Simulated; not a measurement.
# Pt2Si2, a composed functional: a self-consistent calculation at fixed positions

Program: an electronic-structure code (development build), plane waves with its own PAW datasets. The cell is a known structure type with other elements put in, at an estimated volume. It was generated, and needn't be a real material.

## Input

Lengths are in Å, energies in eV and positions fractional. Keys for the starting density, mixing and convergence are left out.

```yaml
crystal:
  lattice:
    - [1.894488, 3.281346, 0.0]
    - [-1.894488, 3.281346, 0.0]
    - [0.0, 0.0, 4.578816]
  atoms:
    - { symbol: Pt, position: [0.0, 0.0, 0.0] }
    - { symbol: Pt, position: [0.0, 0.0, 0.5] }
    - { symbol: Si, position: [0.33333, 0.33334, 0.25] }
    - { symbol: Si, position: [0.66666, 0.66667, 0.75] }
kpoints:
  mp_grid: { grid: [3, 3, 2], shift: [0, 0, 0] }
magnetization:
  spin_polarized: false
scf:
  occupations: { method: fermi_dirac }
hamiltonian:
  pseudopotentials: { kind: paw }
  xc:
    exchange: pbe
    correlation: pbe
    exx: { coeff: 0.401, omega: 0.156 }
basis:
  ecutwfc: 420
```

## Result

The hybrid ran on the mesh above. Its free energy and density were then corrected to a 6×6×4 mesh, by adding the change that a PBE run showed between the two meshes.

- Free energy: -26326.8855 eV per cell, -6581.7214 eV per atom (its zero depends on the PAW datasets)
- Valence electrons: 44
- k-points at the start of the run: 6
- Spin: not polarised

Electrons near each atom are the smooth valence density's integral over a sphere (radii in Å: Pt 1.40, Si 1.40). The spheres may overlap, only waves up to 11 Å⁻¹ are summed, and the values aren't ionic charges.

| Atom | Electrons |
|---|---|
| Pt 1 | 18.03 |
| Pt 2 | 18.03 |
| Si 3 | 3.79 |
| Si 4 | 3.79 |

Long-wave Fourier components of the smooth valence density, as the integral over the cell of the density times exp(-iG·r), in electrons:

| h k l | d, Å | Re | Im |
|---|---|---|---|
| 1 1 0 | 3.281 | 22.2 | 0.00 |
| 0 1 0 | 3.281 | 22.2 | 0.00 |
| 1 0 0 | 3.281 | 22.2 | 0.00 |
| 1 1 1 | 2.667 | 1.13 | 0.00 |
| 1 1 -1 | 2.667 | -1.13 | 0.00 |
| 0 1 1 | 2.667 | -1.13 | 0.00 |
| 0 1 -1 | 2.667 | 1.13 | 0.00 |
| 1 0 1 | 2.667 | -1.13 | 0.00 |
| 1 0 -1 | 2.667 | 1.13 | 0.00 |
| 0 0 2 | 2.289 | 15.2 | 0.00 |
| 1 2 0 | 1.895 | 11.2 | 0.00 |
| 1 -1 0 | 1.895 | 11.2 | 0.00 |
| 2 1 0 | 1.895 | 11.2 | 0.00 |
| 1 1 2 | 1.878 | 11.2 | 0.00 |

This state isn't known to be the ground state.
